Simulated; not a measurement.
# Ba2CuBrO2, PBE +U: a self-consistent calculation at fixed positions

Program: an electronic-structure code (development build), plane waves with its own PAW datasets. The cell is strained, with displaced atoms. It was generated, and needn't be a real material.

## Input

Lengths are in Å, energies in eV and positions fractional. Keys for the starting density, mixing and convergence are left out.

```yaml
crystal:
  lattice:
    - [4.368752, -0.060791, 0.040389]
    - [-2.237023, 3.863498, -0.035853]
    - [-2.109413, 1.266684, 9.706563]
  atoms:
    - { symbol: Ba, position: [0.711326, 0.22211, 0.215421] }
    - { symbol: Ba, position: [0.293992, 0.781439, 0.748337] }
    - { symbol: Cu, position: [0.485786, 0.492289, 0.519449] }
    - { symbol: Br, position: [0.005584, 0.994961, 0.00085] }
    - { symbol: O, position: [0.469516, 0.597355, 0.320727] }
    - { symbol: O, position: [0.549872, 0.41825, 0.697173] }
kpoints:
  mp_grid: { grid: [5, 5, 2], shift: [0.0, 0.5, 0.0] }
magnetization:
  spin_polarized: true
scf:
  occupations: { method: fermi_dirac }
hamiltonian:
  pseudopotentials: { kind: paw }
  xc: pbe
  hubbard:
    projectors: all-electron-ortho-atomic
    sites: [{ species: Cu, l: d, u_eff: 5.54 }]
total_charge: 2
basis:
  ecutwfc: 420
```

## Result

- Free energy: -22457.9170 eV per cell, -3742.9862 eV per atom (its zero depends on the PAW datasets)
- Energy extrapolated to zero smearing: -22457.8612 eV per cell
- Valence electrons: 56
- k-points at the start of the run: 26
- Spin: collinear
- Total spin moment of the cell: about 1.9 μB

Electrons near each atom are the smooth valence density's integral over a sphere (radii in Å: Ba 1.40, Cu 1.40, Br 1.40, O 0.95). The spheres may overlap, only waves up to 11 Å⁻¹ are summed, and the values aren't ionic charges. The spin moments are the program's own, from other spheres that don't overlap.

| Atom | Electrons | Spin moment, μB |
|---|---|---|
| Ba 1 | 7.26 | 0.02 |
| Ba 2 | 7.29 | 0.02 |
| Cu 3 | 18.90 | 0.40 |
| Br 4 | 5.94 | 0.18 |
| O 5 | 5.40 | 0.64 |
| O 6 | 5.57 | 0.43 |

Eigenvalues of the Hubbard occupation matrices (spin up; spin down):

- Cu 3 3d: 0.94 1.00 1.00 1.00 1.00; 0.81 0.85 0.93 1.00 1.00

Long-wave Fourier components of the smooth valence density, as its integral over the cell times exp(-iG·r), in electrons:

| h k l | d, Å | Re | Im |
|---|---|---|---|
| 0 0 1 | 9.730 | -14.3 | 2.67 |
| 0 0 2 | 4.865 | 1.72 | -6.03 |
| 0 1 0 | 3.803 | -18.5 | -0.24 |
| 1 -1 -1 | 3.797 | -21.3 | -3.21 |
| 1 -1 0 | 3.732 | 17.0 | 0.30 |
| 1 0 0 | 3.725 | -23.8 | -0.90 |
| 0 1 1 | 3.699 | 18.6 | -2.88 |
| 1 0 -1 | 3.622 | 15.9 | 4.37 |
| 0 1 -1 | 3.404 | 25.2 | 1.69 |
| 1 -1 -2 | 3.370 | 26.3 | 2.24 |
| 1 0 1 | 3.352 | 27.6 | -0.08 |
| 0 0 3 | 3.244 | -4.51 | 3.02 |
| 1 -1 1 | 3.239 | -9.12 | 0.59 |
| 0 1 2 | 3.192 | -12.1 | 2.01 |

This state isn't known to be the ground state.
